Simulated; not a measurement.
# SnCsAu, a composed functional: a self-consistent calculation at fixed positions

Program: an electronic-structure code (development build), plane waves with its own PAW datasets. The cell is a known structure type with other elements put in, then strained and with its atoms displaced. It was generated, and needn't be a real material.

## Input

Lengths are in Å, energies in eV and positions fractional. Keys for the starting density, mixing and convergence are left out.

```yaml
crystal:
  lattice:
    - [-0.062676, 3.705225, 3.705242]
    - [3.536313, 0.053325, 3.589241]
    - [3.582251, 3.635161, 0.007388]
  atoms:
    - { symbol: Sn, position: [0.986415, 0.012739, 0.008831] }
    - { symbol: Cs, position: [0.49054, 0.495813, 0.52288] }
    - { symbol: Au, position: [0.254848, 0.258705, 0.260144] }
kpoints:
  mp_grid: { grid: [4, 5, 4], shift: [0.5, 0.0, 0.5] }
magnetization:
  spin_polarized: false
scf:
  occupations: { method: methfessel_paxton, width: 0.0611 }
  lower_state_search: "off"
hamiltonian:
  pseudopotentials: { kind: paw }
  xc: { exchange: r2scan, correlation: pbe }
basis:
  ecutwfc: 500
```

## Result

- Free energy: -24883.9384 eV per cell, -8294.6461 eV per atom (its zero depends on the PAW datasets)
- Energy extrapolated to zero smearing: -24883.9388 eV per cell
- Valence electrons: 42
- k-points at the start of the run: 40
- Spin: not polarised

Electrons near each atom are the smooth valence density's integral over a sphere (radii in Å: Sn 1.40, Cs 1.40, Au 1.40). The spheres may overlap, only waves up to 11 Å⁻¹ are summed, and the values aren't ionic charges.

| Atom | Electrons |
|---|---|
| Sn 1 | 12.08 |
| Cs 2 | 6.79 |
| Au 3 | 17.83 |

Long-wave Fourier components of the smooth valence density, as its integral over the cell times exp(-iG·r), in electrons:

| h k l | d, Å | Re | Im |
|---|---|---|---|
| 1 0 0 | 4.282 | 4.81 | -14.3 |
| 1 1 1 | 4.184 | 7.51 | 14.4 |
| 0 0 1 | 4.174 | 4.43 | -14.6 |
| 0 1 0 | 4.104 | 4.48 | -15.5 |
| 1 0 1 | 3.642 | -0.03 | 1.21 |
| 1 1 0 | 3.641 | -0.05 | 1.54 |
| 0 1 1 | 3.589 | -0.14 | -0.12 |
| 2 1 1 | 2.619 | 19.3 | -1.57 |
| 1 0 -1 | 2.595 | 19.2 | 1.76 |
| 1 -1 0 | 2.561 | 18.8 | 1.47 |
| 1 1 2 | 2.551 | 18.6 | -3.24 |
| 0 1 -1 | 2.532 | 18.7 | 0.25 |
| 1 2 1 | 2.519 | 18.3 | -2.95 |
| 2 1 0 | 2.233 | 5.74 | 8.66 |

This state isn't known to be the ground state.
